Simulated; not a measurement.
# Cu2O2, PBEsol: a self-consistent calculation at fixed positions

Program: an electronic-structure code (development build), plane waves with its own PAW datasets. The cell is a known structure type with other elements put in, at an estimated volume. It was generated, and needn't be a real material.

## Input

Lengths are in Å, energies in eV and positions fractional. Keys for the starting density, mixing and convergence are left out.

```yaml
crystal:
  lattice:
    - [4.18485087, 2.09242544, 2.09242544]
    - [2.09242544, 4.18485087, 2.09242544]
    - [2.09242544, 2.09242544, 4.18485087]
  atoms:
    - { symbol: Cu, position: [0.0, 0.0, 0.0], spin: 1.0 }
    - { symbol: Cu, position: [0.5, 0.5, 0.5], spin: -1.0 }
    - { symbol: O, position: [0.25, 0.25, 0.25] }
    - { symbol: O, position: [0.75, 0.75, 0.75] }
kpoints:
  mp_grid: { grid: [7, 7, 7], shift: [0.0, 0.0, 0.0] }
magnetization:
  spin_polarized: true
scf:
  occupations: { method: fermi_dirac, width: 0.0382 }
hamiltonian:
  pseudopotentials: { kind: paw }
  xc: pbesol
basis:
  ecutwfc: 420
```

## Result

- Free energy: -14295.9458 eV per cell, -3573.9865 eV per atom (its zero depends on the PAW datasets)
- Energy extrapolated to zero smearing: -14295.9369 eV per cell
- Valence electrons: 50
- k-points at the start of the run: 44
- Spin: collinear
- Total spin moment of the cell: about -0.3 μB

Electrons near each atom are the smooth valence density's integral over a sphere (radii in Å: Cu 1.40, O 0.95). The spheres may overlap, only waves up to 11 Å⁻¹ are summed, and the values aren't ionic charges. The spin moments are the program's own, from other spheres that don't overlap.

| Atom | Electrons | Spin moment, μB |
|---|---|---|
| Cu 1 | 18.83 | -0.11 |
| Cu 2 | 18.83 | -0.11 |
| O 3 | 5.61 | -0.06 |
| O 4 | 5.61 | -0.06 |

Long-wave Fourier components of the smooth valence density, as its integral over the cell times exp(-iG·r), in electrons:

| h k l | d, Å | Re | Im |
|---|---|---|---|
| 2 2 2 | 2.416 | 18.5 | 0.00 |
| 0 1 1 | 2.416 | 18.5 | 0.00 |
| 1 0 1 | 2.416 | 18.5 | 0.00 |
| 1 1 0 | 2.416 | 18.5 | 0.00 |
| 1 1 2 | 2.092 | 29.9 | 0.00 |
| 1 2 1 | 2.092 | 29.9 | 0.00 |
| 2 1 1 | 2.092 | 29.9 | 0.00 |
| 2 3 3 | 1.480 | 20.4 | 0.00 |
| 3 2 3 | 1.480 | 20.4 | 0.00 |
| 3 3 2 | 1.480 | 20.4 | 0.00 |
| 0 1 -1 | 1.480 | 20.4 | 0.00 |
| 1 0 -1 | 1.480 | 20.4 | 0.00 |
| 1 -1 0 | 1.480 | 20.4 | 0.00 |
| 3 3 4 | 1.262 | 11.4 | 0.00 |

This state isn't known to be the ground state.
